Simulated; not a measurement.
# TaSe2Pb, PBE: a self-consistent calculation at fixed positions

Program: an electronic-structure code (development build), plane waves with its own PAW datasets. The cell matches entry 1537921 of the Crystallography Open Database, at 0.980 times its volume per atom.

## Input

Lengths are in Å, energies in eV and positions fractional. Keys for the starting density, mixing and convergence are left out.

```yaml
crystal:
  lattice:
    - [3.417144, 0.0, 0.0]
    - [-1.708572, 2.959336, 0.0]
    - [0.0, 0.0, 9.287877]
  atoms:
    - { symbol: Ta, position: [0.3333, 0.6667, 0.5] }
    - { symbol: Se, position: [0.0, 0.0, 0.31] }
    - { symbol: Se, position: [0.0, 0.0, 0.69] }
    - { symbol: Pb, position: [0.0, 0.0, 0.0] }
kpoints:
  mp_grid: { grid: [6, 6, 2], shift: [0.0, 0.0, 0.0] }
magnetization:
  spin_polarized: false
scf:
  occupations: { method: methfessel_paxton, width: 0.2416 }
  lower_state_search: "off"
hamiltonian:
  pseudopotentials: { kind: paw }
  xc: pbe
basis:
  ecutwfc: 420
```

## Result

- Free energy: -32779.2835 eV per cell, -8194.8209 eV per atom (its zero depends on the PAW datasets)
- Energy extrapolated to zero smearing: -32779.2802 eV per cell
- Valence electrons: 59
- k-points at the start of the run: 26
- Spin: not polarised

Electrons near each atom are the smooth valence density's integral over a sphere (radii in Å: Ta 1.40, Se 1.40, Pb 1.40). The spheres may overlap, only waves up to 11 Å⁻¹ are summed, and the values aren't ionic charges.

| Atom | Electrons |
|---|---|
| Ta 1 | 11.17 |
| Se 2 | 15.15 |
| Se 3 | 15.15 |
| Pb 4 | 11.99 |

Long-wave Fourier components of the smooth valence density, as its integral over the cell times exp(-iG·r), in electrons:

| h k l | d, Å | Re | Im |
|---|---|---|---|
| 0 0 1 | 9.288 | -10.3 | 0.00 |
| 0 0 2 | 4.644 | 0.36 | 0.00 |
| 0 0 3 | 3.096 | 21.2 | 0.00 |
| 0 1 0 | 2.959 | 25.7 | 5.55 |
| 1 0 0 | 2.959 | 25.7 | -5.55 |
| 1 -1 0 | 2.959 | 25.7 | 5.55 |
| 0 1 1 | 2.820 | 2.29 | -5.21 |
| 0 1 -1 | 2.820 | 2.29 | -5.21 |
| 1 0 1 | 2.820 | 2.29 | 5.21 |
| 1 0 -1 | 2.820 | 2.29 | 5.21 |
| 1 -1 1 | 2.820 | 2.29 | -5.20 |
| 1 -1 -1 | 2.820 | 2.29 | -5.20 |
| 0 1 2 | 2.496 | -10.4 | 4.35 |
| 0 1 -2 | 2.496 | -10.4 | 4.35 |

This state isn't known to be the ground state.
